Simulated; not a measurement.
# CuGa17N18, PBE +U: a self-consistent calculation at fixed positions

Program: an electronic-structure code (development build), plane waves with its own PAW datasets. The cell is a crystal's, with a point defect. It was generated, and needn't be a real material.

## Input

Lengths are in Å, energies in eV and positions fractional. Keys for the starting density, mixing and convergence are left out.

```yaml
crystal:
  lattice:
    - [9.62507531, 0.0, 0.0]
    - [-4.81253766, 8.33555973, 0.0]
    - [0.0, 0.0, 5.18149888]
  atoms:
    - { symbol: Cu, position: [0.111111111, 0.888888889, 0.0], spin: 2.0 }
    - { symbol: Ga, position: [0.111111111, 0.222222222, 0.0] }
    - { symbol: Ga, position: [0.111111111, 0.555555556, 0.0] }
    - { symbol: Ga, position: [0.444444444, 0.888888889, 0.0] }
    - { symbol: Ga, position: [0.444444444, 0.222222222, 0.0] }
    - { symbol: Ga, position: [0.444444444, 0.555555556, 0.0] }
    - { symbol: Ga, position: [0.777777778, 0.888888889, 0.0] }
    - { symbol: Ga, position: [0.777777778, 0.222222222, 0.0] }
    - { symbol: Ga, position: [0.777777778, 0.555555556, 0.0] }
    - { symbol: Ga, position: [0.222222222, 0.777777778, 0.5] }
    - { symbol: Ga, position: [0.222222222, 0.111111111, 0.5] }
    - { symbol: Ga, position: [0.222222222, 0.444444444, 0.5] }
    - { symbol: Ga, position: [0.555555556, 0.777777778, 0.5] }
    - { symbol: Ga, position: [0.555555556, 0.111111111, 0.5] }
    - { symbol: Ga, position: [0.555555556, 0.444444444, 0.5] }
    - { symbol: Ga, position: [0.888888889, 0.777777778, 0.5] }
    - { symbol: Ga, position: [0.888888889, 0.111111111, 0.5] }
    - { symbol: Ga, position: [0.888888889, 0.444444444, 0.5] }
    - { symbol: "N", position: [0.111111111, 0.888888889, 0.373553879] }
    - { symbol: "N", position: [0.111111111, 0.222222222, 0.379] }
    - { symbol: "N", position: [0.111111111, 0.555555556, 0.379] }
    - { symbol: "N", position: [0.444444444, 0.888888889, 0.379] }
    - { symbol: "N", position: [0.444444444, 0.222222222, 0.379] }
    - { symbol: "N", position: [0.444444444, 0.555555556, 0.379] }
    - { symbol: "N", position: [0.777777778, 0.888888889, 0.379] }
    - { symbol: "N", position: [0.777777778, 0.222222222, 0.379] }
    - { symbol: "N", position: [0.777777778, 0.555555556, 0.379] }
    - { symbol: "N", position: [0.220618881, 0.779381119, 0.880746039] }
    - { symbol: "N", position: [0.220618881, 0.107904429, 0.880746039] }
    - { symbol: "N", position: [0.222222222, 0.444444444, 0.879] }
    - { symbol: "N", position: [0.555555556, 0.777777778, 0.879] }
    - { symbol: "N", position: [0.555555556, 0.111111111, 0.879] }
    - { symbol: "N", position: [0.555555556, 0.444444444, 0.879] }
    - { symbol: "N", position: [0.892095571, 0.779381119, 0.880746039] }
    - { symbol: "N", position: [0.888888889, 0.111111111, 0.879] }
    - { symbol: "N", position: [0.888888889, 0.444444444, 0.879] }
kpoints:
  mp_grid: { grid: [2, 2, 4], shift: [0.0, 0.0, 0.0] }
magnetization:
  spin_polarized: true
scf:
  occupations: { method: fermi_dirac, width: 0.0146 }
hamiltonian:
  pseudopotentials: { kind: paw }
  xc: pbe
  hubbard:
    projectors: all-electron-ortho-atomic
    sites: [{ species: Cu, l: d, u_eff: 5.58 }]
basis:
  ecutwfc: 420
```

## Result

- Free energy: -77859.0375 eV per cell, -2162.7510 eV per atom (its zero depends on the PAW datasets)
- Energy extrapolated to zero smearing: -77859.0363 eV per cell
- Valence electrons: 330
- k-points at the start of the run: 6
- Spin: collinear

Electrons near each atom are the smooth valence density's integral over a sphere (radii in Å: Cu 1.40, Ga 1.40, N 1.02). The spheres may overlap, only waves up to 11 Å⁻¹ are summed, and the values aren't ionic charges. The spin moments are the program's own, from other spheres that don't overlap.

| Atom | Electrons | Spin moment, μB |
|---|---|---|
| Cu 1 | 19.46 | 0.56 |
| Ga 2 | 12.91 | 0.00 |
| Ga 3 | 12.91 | 0.00 |
| Ga 4 | 12.91 | 0.00 |
| Ga 5 | 12.91 | 0.00 |
| Ga 6 | 12.93 | 0.00 |
| Ga 7 | 12.91 | 0.00 |
| Ga 8 | 12.93 | 0.00 |
| Ga 9 | 12.91 | 0.00 |
| Ga 10 | 12.89 | 0.01 |
| Ga 11 | 12.89 | 0.01 |
| Ga 12 | 12.93 | 0.00 |
| Ga 13 | 12.93 | 0.00 |
| Ga 14 | 12.93 | 0.00 |
| Ga 15 | 12.93 | 0.00 |
| Ga 16 | 12.89 | 0.01 |
| Ga 17 | 12.93 | 0.00 |
| Ga 18 | 12.93 | 0.00 |
| N 19 | 4.91 | 0.26 |
| N 20 | 4.99 | 0.01 |
| N 21 | 4.99 | 0.01 |
| N 22 | 4.99 | 0.01 |
| N 23 | 4.99 | 0.01 |
| N 24 | 5.00 | 0.00 |
| N 25 | 4.99 | 0.01 |
| N 26 | 4.99 | 0.01 |
| N 27 | 4.99 | 0.01 |
| N 28 | 4.93 | 0.20 |
| N 29 | 4.93 | 0.20 |
| N 30 | 4.99 | 0.04 |
| N 31 | 4.99 | 0.04 |
| N 32 | 4.99 | 0.01 |
| N 33 | 4.99 | 0.04 |
| N 34 | 4.93 | 0.20 |
| N 35 | 4.99 | 0.01 |
| N 36 | 4.99 | 0.01 |

Eigenvalues of the Hubbard occupation matrices (spin up; spin down):

- Cu 1 3d: 0.99 0.99 0.99 1.00 1.00; 0.65 0.90 0.90 1.00 1.00

Long-wave Fourier components of the smooth valence density, as its integral over the cell times exp(-iG·r), in electrons:

| h k l | d, Å | Re | Im |
|---|---|---|---|
| 1 0 0 | 8.336 | 4.78 | -3.93 |
| 1 -1 0 | 8.336 | 1.01 | -6.10 |
| 0 1 0 | 8.336 | 4.78 | 3.93 |
| 0 0 1 | 5.181 | 6.20 | -0.22 |
| 2 -1 0 | 4.812 | -3.07 | -5.32 |
| 1 1 0 | 4.812 | 6.14 | 0.00 |
| 1 -2 0 | 4.812 | -3.07 | -5.32 |
| 0 1 1 | 4.401 | 4.84 | 3.92 |
| 0 1 -1 | 4.401 | 4.67 | 3.97 |
| 1 0 1 | 4.401 | 4.67 | -3.97 |
| 1 0 -1 | 4.401 | 4.84 | -3.92 |
| 1 -1 1 | 4.401 | 0.97 | -6.15 |
| 1 -1 -1 | 4.401 | 1.10 | -6.03 |
| 2 0 0 | 4.168 | 1.25 | -5.91 |

This state isn't known to be the ground state.
